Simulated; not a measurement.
# LaBAl2Ru, LDA: a self-consistent calculation at fixed positions

Program: an electronic-structure code (development build), plane waves with its own PAW datasets. The cell is a crystal's, with a point defect. It was generated, and needn't be a real material.

## Input

Lengths are in Å, energies in eV and positions fractional. Keys for the starting density, mixing and convergence are left out.

```yaml
crystal:
  lattice:
    - [4.226044, -0.02771, -0.008714]
    - [-0.02771, 4.235102, -0.001137]
    - [-0.011716, -0.001529, 5.75266]
  atoms:
    - { symbol: La, position: [0.987103, 0.998301, 0.510755] }
    - { symbol: B, position: [0.998258, 0.000667, 0.986936] }
    - { symbol: Al, position: [0.501953, 0.493993, 0.251796] }
    - { symbol: Al, position: [0.490492, 0.486998, 0.755304] }
    - { symbol: Ru, position: [0.002702, 0.485392, 0.991809] }
kpoints:
  mp_grid: { grid: [4, 4, 3], shift: [0.5, 0.5, 0.5] }
magnetization:
  spin_polarized: false
scf:
  occupations: { method: fermi_dirac }
  lower_state_search: "off"
hamiltonian:
  pseudopotentials: { kind: paw }
  xc: lda
basis:
  ecutwfc: 420
```

## Result

- Free energy: -13010.3077 eV per cell, -2602.0615 eV per atom (its zero depends on the PAW datasets)
- Energy extrapolated to zero smearing: -13010.2541 eV per cell
- Valence electrons: 36
- k-points at the start of the run: 24
- Spin: not polarised

Electrons near each atom are the smooth valence density's integral over a sphere (radii in Å: La 1.40, B 1.15, Al 1.40, Ru 1.40). The spheres may overlap, only waves up to 11 Å⁻¹ are summed, and the values aren't ionic charges.

| Atom | Electrons |
|---|---|
| La 1 | 8.22 |
| B 2 | 2.62 |
| Al 3 | 2.04 |
| Al 4 | 2.13 |
| Ru 5 | 15.42 |

Long-wave Fourier components of the smooth valence density, as its integral over the cell times exp(-iG·r), in electrons:

| h k l | d, Å | Re | Im |
|---|---|---|---|
| 0 0 1 | 5.753 | 8.36 | 1.47 |
| 0 1 0 | 4.235 | -6.65 | -1.25 |
| 1 0 0 | 4.226 | 18.1 | 0.26 |
| 1 0 -1 | 3.412 | 7.40 | -1.60 |
| 0 1 -1 | 3.411 | -14.0 | -0.95 |
| 0 1 1 | 3.409 | -13.9 | -1.15 |
| 1 0 1 | 3.399 | 7.47 | 0.45 |
| 1 -1 0 | 3.011 | -3.28 | 1.33 |
| 1 1 0 | 2.972 | -3.37 | -0.28 |
| 0 0 2 | 2.876 | 13.3 | 0.71 |
| 1 -1 -1 | 2.671 | -10.6 | 0.88 |
| 1 -1 1 | 2.665 | -10.7 | 0.62 |
| 1 1 -1 | 2.644 | -10.5 | -0.79 |
| 1 1 1 | 2.637 | -10.5 | -1.05 |

This state isn't known to be the ground state.
